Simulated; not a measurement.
# O8Li2Fe2P2, a composed functional: a self-consistent calculation at fixed positions

Program: an electronic-structure code (development build), plane waves with its own PAW datasets. The cell is a slab in vacuum. It was generated, and needn't be a real material.

## Input

Lengths are in Å, energies in eV and positions fractional. Keys for the starting density, mixing and convergence are left out.

```yaml
crystal:
  lattice:
    - [4.972546, 0.0, 0.0]
    - [-0.038086, -6.299881, 0.0]
    - [0.0, 0.0, 20.41373107]
  atoms:
    - { symbol: O, position: [0.458034, 0.763351, 0.52340087] }
    - { symbol: O, position: [0.25277, 0.25401, 0.4179428] }
    - { symbol: O, position: [0.540645, 0.226001, 0.51564134] }
    - { symbol: O, position: [0.189509, 0.761991, 0.42351407] }
    - { symbol: Li, position: [0.600141, 0.759225, 0.43517782] }
    - { symbol: Li, position: [0.159943, 0.242556, 0.51059528] }
    - { symbol: Fe, position: [0.685577, 0.995077, 0.5836136], spin: 4.0 }
    - { symbol: Fe, position: [0.629088, 0.491939, 0.58288873], spin: 4.0 }
    - { symbol: P, position: [0.13307, 0.733061, 0.50300735] }
    - { symbol: P, position: [0.538452, 0.254908, 0.43437276] }
    - { symbol: O, position: [0.008588, 0.967081, 0.5178753] }
    - { symbol: O, position: [0.709781, 0.436301, 0.4163864] }
    - { symbol: O, position: [0.715633, 0.073508, 0.42160566] }
    - { symbol: O, position: [0.020064, 0.537956, 0.52787922] }
kpoints:
  mp_grid: { grid: [4, 3, 1], shift: [0.0, 0.5, 0.0] }
magnetization:
  spin_polarized: true
scf:
  occupations: { method: fermi_dirac }
hamiltonian:
  pseudopotentials: { kind: paw }
  xc: { exchange: b88, correlation: pbe }
efield:
  axis: 3
  dipole_correction: true
basis:
  ecutwfc: 420
```

## Result

- Free energy: -15448.5999 eV per cell, -1103.4714 eV per atom (its zero depends on the PAW datasets)
- Energy extrapolated to zero smearing: -15448.4788 eV per cell
- Valence electrons: 96
- k-points at the start of the run: 7
- Spin: collinear
- Total spin moment of the cell: about 9.3 μB

Electrons near each atom are the smooth valence density's integral over a sphere (radii in Å: O 0.95, Li 1.40, Fe 1.40, P 1.39). The spheres may overlap, only waves up to 11 Å⁻¹ are summed, and the values aren't ionic charges. The spin moments are the program's own, from other spheres that don't overlap.

| Atom | Electrons | Spin moment, μB |
|---|---|---|
| O 1 | 5.74 | 0.11 |
| O 2 | 5.87 | 0.15 |
| O 3 | 5.78 | 0.19 |
| O 4 | 5.64 | 0.09 |
| Li 5 | 3.15 | 0.00 |
| Li 6 | 3.79 | 0.00 |
| Fe 7 | 14.98 | 3.23 |
| Fe 8 | 14.85 | 3.22 |
| P 9 | 8.73 | 0.00 |
| P 10 | 10.43 | -0.01 |
| O 11 | 5.77 | 0.10 |
| O 12 | 5.84 | 0.23 |
| O 13 | 5.85 | 0.26 |
| O 14 | 5.96 | 0.04 |

Long-wave Fourier components of the smooth valence density, as its integral over the cell times exp(-iG·r), in electrons:

| h k l | d, Å | Re | Im |
|---|---|---|---|
| 0 0 1 | 20.414 | -86.9 | 4.44 |
| 0 0 2 | 10.207 | 62.7 | -7.89 |
| 0 0 3 | 6.805 | -30.9 | 9.90 |
| 0 1 0 | 6.300 | 1.30 | -2.60 |
| 0 1 1 | 6.020 | -4.73 | 1.76 |
| 0 1 -1 | 6.020 | 1.97 | 1.83 |
| 0 1 2 | 5.361 | 7.27 | 0.49 |
| 0 1 -2 | 5.361 | -4.11 | 0.06 |
| 0 0 4 | 5.103 | 0.63 | -10.6 |
| 1 0 0 | 4.973 | -16.6 | 19.4 |
| 1 0 1 | 4.831 | 4.19 | -20.9 |
| 1 0 -1 | 4.831 | 24.0 | -11.2 |
| 0 1 3 | 4.623 | -8.22 | -3.32 |
| 0 1 -3 | 4.623 | 4.59 | -2.15 |

This state isn't known to be the ground state.
